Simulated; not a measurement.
# Au2Bi2Cl8, a composed functional: a self-consistent calculation at fixed positions

Program: an electronic-structure code (development build), plane waves with its own PAW datasets. The cell is a known structure type with other elements put in, at an estimated volume. It was generated, and needn't be a real material.

## Input

Lengths are in Å, energies in eV and positions fractional. Keys for the starting density, mixing and convergence are left out.

```yaml
crystal:
  lattice:
    - [0.0, 5.860524, 0.0]
    - [6.1865, -2.930262, 0.0]
    - [2.040036, 0.0, -9.524]
  atoms:
    - { symbol: Au, position: [0.0, 0.5, 0.5] }
    - { symbol: Au, position: [0.5, 0.5, 0.0] }
    - { symbol: Bi, position: [0.226, 0.0, 0.75] }
    - { symbol: Bi, position: [0.774, 0.0, 0.25] }
    - { symbol: Cl, position: [0.7956, 0.124, 0.57] }
    - { symbol: Cl, position: [0.6716, 0.876, 0.93] }
    - { symbol: Cl, position: [0.2044, 0.876, 0.43] }
    - { symbol: Cl, position: [0.3284, 0.124, 0.07] }
    - { symbol: Cl, position: [0.7211, 0.5388, 0.645] }
    - { symbol: Cl, position: [0.1823, 0.4612, 0.855] }
    - { symbol: Cl, position: [0.2789, 0.4612, 0.355] }
    - { symbol: Cl, position: [0.8177, 0.5388, 0.145] }
kpoints:
  mp_grid: { grid: [4, 3, 2], shift: [0.0, 0.0, 0.0] }
magnetization:
  spin_polarized: false
scf:
  occupations: { method: fermi_dirac }
  lower_state_search: "off"
hamiltonian:
  pseudopotentials: { kind: paw }
  xc: { exchange: slater, correlation: lyp }
basis:
  ecutwfc: 420
```

## Result

- Free energy: -57677.3812 eV per cell, -4806.4484 eV per atom (its zero depends on the PAW datasets)
- Energy extrapolated to zero smearing: -57677.1947 eV per cell
- Valence electrons: 124
- k-points at the start of the run: 14
- Spin: not polarised

Electrons near each atom are the smooth valence density's integral over a sphere (radii in Å: Au 1.40, Bi 1.40, Cl 1.28). The spheres may overlap, only waves up to 11 Å⁻¹ are summed, and the values aren't ionic charges.

| Atom | Electrons |
|---|---|
| Au 1 | 18.07 |
| Au 2 | 18.07 |
| Bi 3 | 12.43 |
| Bi 4 | 12.43 |
| Cl 5 | 6.14 |
| Cl 6 | 6.14 |
| Cl 7 | 6.14 |
| Cl 8 | 6.14 |
| Cl 9 | 6.14 |
| Cl 10 | 6.14 |
| Cl 11 | 6.14 |
| Cl 12 | 6.14 |

Long-wave Fourier components of the smooth valence density, as its integral over the cell times exp(-iG·r), in electrons:

| h k l | d, Å | Re | Im |
|---|---|---|---|
| 0 1 0 | 6.049 | -14.9 | 0.00 |
| 1 0 0 | 5.274 | 3.97 | 0.00 |
| 1 -1 0 | 5.274 | 3.97 | 0.00 |
| 1 0 1 | 4.804 | -21.0 | 0.00 |
| 1 -1 -1 | 4.804 | 21.0 | 0.00 |
| 0 0 2 | 4.762 | 16.7 | 0.00 |
| 1 0 -1 | 4.445 | -45.3 | 0.00 |
| 1 -1 1 | 4.445 | 45.3 | 0.00 |
| 0 1 2 | 4.193 | -41.8 | 0.00 |
| 1 0 2 | 3.707 | 12.3 | 0.00 |
| 1 -1 -2 | 3.707 | 12.3 | 0.00 |
| 0 1 -2 | 3.411 | -27.0 | 0.00 |
| 1 0 -2 | 3.384 | -19.2 | 0.00 |
| 1 -1 2 | 3.384 | -19.2 | 0.00 |

This state isn't known to be the ground state.
